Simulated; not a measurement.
# Sr2Ag2As2, PBE: a self-consistent calculation at fixed positions

Program: an electronic-structure code (development build), plane waves with its own PAW datasets. The cell is strained, with displaced atoms. It was generated, and needn't be a real material.

## Input

Lengths are in Å, energies in eV and positions fractional. Keys for the starting density, mixing and convergence are left out.

```yaml
crystal:
  lattice:
    - [4.415256, 0.029605, -0.074812]
    - [-2.181989, 3.884743, 0.028953]
    - [-0.136954, -0.017867, 7.922328]
  atoms:
    - { symbol: Sr, position: [0.012773, 0.029556, 0.010463] }
    - { symbol: Sr, position: [0.988393, 0.958461, 0.497692] }
    - { symbol: Ag, position: [0.332117, 0.656896, 0.748676] }
    - { symbol: Ag, position: [0.672891, 0.327156, 0.252371] }
    - { symbol: As, position: [0.336546, 0.674454, 0.247425] }
    - { symbol: As, position: [0.695367, 0.349409, 0.758917] }
kpoints:
  mp_grid: { grid: [5, 5, 3], shift: [0.0, 0.0, 0.5] }
magnetization:
  spin_polarized: false
scf:
  occupations: { method: fermi_dirac, width: 0.0128 }
  lower_state_search: "off"
hamiltonian:
  pseudopotentials: { kind: paw }
  xc: pbe
basis:
  ecutwfc: 420
```

## Result

- Free energy: -31986.0468 eV per cell, -5331.0078 eV per atom (its zero depends on the PAW datasets)
- Energy extrapolated to zero smearing: -31986.0468 eV per cell
- Valence electrons: 88
- k-points at the start of the run: 38
- Spin: not polarised

Electrons near each atom are the smooth valence density's integral over a sphere (radii in Å: Sr 1.40, Ag 1.40, As 1.40). The spheres may overlap, only waves up to 11 Å⁻¹ are summed, and the values aren't ionic charges.

| Atom | Electrons |
|---|---|
| Sr 1 | 8.11 |
| Sr 2 | 8.09 |
| Ag 3 | 18.24 |
| Ag 4 | 18.25 |
| As 5 | 14.25 |
| As 6 | 14.23 |

Long-wave Fourier components of the smooth valence density, as the integral over the cell of the density times exp(-iG·r), in electrons:

| h k l | d, Å | Re | Im |
|---|---|---|---|
| 0 0 1 | 7.919 | 0.59 | -0.69 |
| 0 0 2 | 3.959 | -41.0 | 0.50 |
| 0 1 0 | 3.899 | -15.6 | 0.62 |
| 1 0 0 | 3.863 | -12.2 | 1.18 |
| 1 -1 0 | 3.819 | -15.9 | 0.83 |
| 1 0 -1 | 3.516 | -4.62 | -1.69 |
| 0 1 -1 | 3.504 | 4.90 | 0.36 |
| 0 1 1 | 3.493 | -5.30 | -5.72 |
| 1 -1 -1 | 3.478 | 5.04 | 0.62 |
| 1 0 1 | 3.429 | 4.26 | 0.71 |
| 1 -1 1 | 3.404 | -5.44 | 1.94 |
| 1 0 -2 | 2.810 | 30.0 | -0.27 |
| 1 -1 -2 | 2.788 | 29.2 | -0.47 |
| 0 1 -2 | 2.784 | 28.7 | 1.07 |

This state isn't known to be the ground state.
